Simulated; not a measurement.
# Bi4Th2, a composed functional: a self-consistent calculation at fixed positions

Program: an electronic-structure code (development build), plane waves with its own PAW datasets. The cell is a crystal's, with a point defect. It was generated, and needn't be a real material.

## Input

Lengths are in Å, energies in eV and positions fractional. Keys for the starting density, mixing and convergence are left out.

```yaml
crystal:
  lattice:
    - [4.457823, -0.010156, 0.0097]
    - [-0.010156, 4.473045, 0.00633]
    - [0.020077, 0.013103, 9.229608]
  atoms:
    - { symbol: Bi, position: [0.015162, 0.967744, 0.990913] }
    - { symbol: Bi, position: [0.517777, 0.521879, 0.003461] }
    - { symbol: Th, position: [0.483905, 0.997271, 0.622778] }
    - { symbol: Bi, position: [0.992336, 0.516716, 0.365208] }
    - { symbol: Bi, position: [0.513945, 0.010647, 0.279193] }
    - { symbol: Th, position: [0.995889, 0.484444, 0.732775] }
kpoints:
  mp_grid: { grid: [3, 3, 1], shift: [0, 0, 0] }
magnetization:
  spin_polarized: false
scf:
  occupations: { method: gaussian, width: 0.0175 }
hamiltonian:
  pseudopotentials: { kind: paw }
  xc:
    exchange: hjs_pbesol
    correlation: pbesol
    exx: { coeff: 0.156, omega: 0.287 }
basis:
  ecutwfc: 420
```

## Result

The hybrid ran on the mesh above. Its free energy and density were then corrected to a 4×4×2 mesh, by adding the change that a PBEsol run showed between the two meshes.

- Free energy: -75246.9017 eV per cell, -12541.1503 eV per atom (its zero depends on the PAW datasets)
- Valence electrons: 84
- k-points at the start of the run: 5
- Spin: not polarised

Electrons near each atom are the smooth valence density's integral over a sphere (radii in Å: Bi 1.40, Th 1.40). The spheres may overlap, only waves up to 11 Å⁻¹ are summed, and the values aren't ionic charges.

| Atom | Electrons |
|---|---|
| Bi 1 | 12.93 |
| Bi 2 | 12.90 |
| Th 3 | 8.57 |
| Bi 4 | 12.80 |
| Bi 5 | 12.89 |
| Th 6 | 8.67 |

Long-wave Fourier components of the smooth valence density, as the integral over the cell of the density times exp(-iG·r), in electrons:

| h k l | d, Å | Re | Im |
|---|---|---|---|
| 0 0 1 | 9.229 | 7.30 | -5.77 |
| 0 0 2 | 4.615 | 3.55 | 7.13 |
| 0 1 0 | 4.473 | -0.12 | 3.54 |
| 1 0 0 | 4.458 | 0.16 | 1.14 |
| 0 1 1 | 4.030 | 1.63 | -0.61 |
| 1 0 1 | 4.021 | 0.35 | 5.13 |
| 0 1 -1 | 4.021 | 0.52 | 6.29 |
| 1 0 -1 | 4.007 | -2.83 | -4.92 |
| 0 1 2 | 3.216 | -3.56 | -3.66 |
| 1 0 2 | 3.213 | 1.57 | 9.27 |
| 0 1 -2 | 3.207 | -1.89 | 11.0 |
| 1 0 -2 | 3.199 | 3.47 | -10.6 |
| 1 -1 0 | 3.165 | -8.45 | -3.40 |
| 1 1 0 | 3.150 | -8.25 | -0.39 |

This state isn't known to be the ground state.
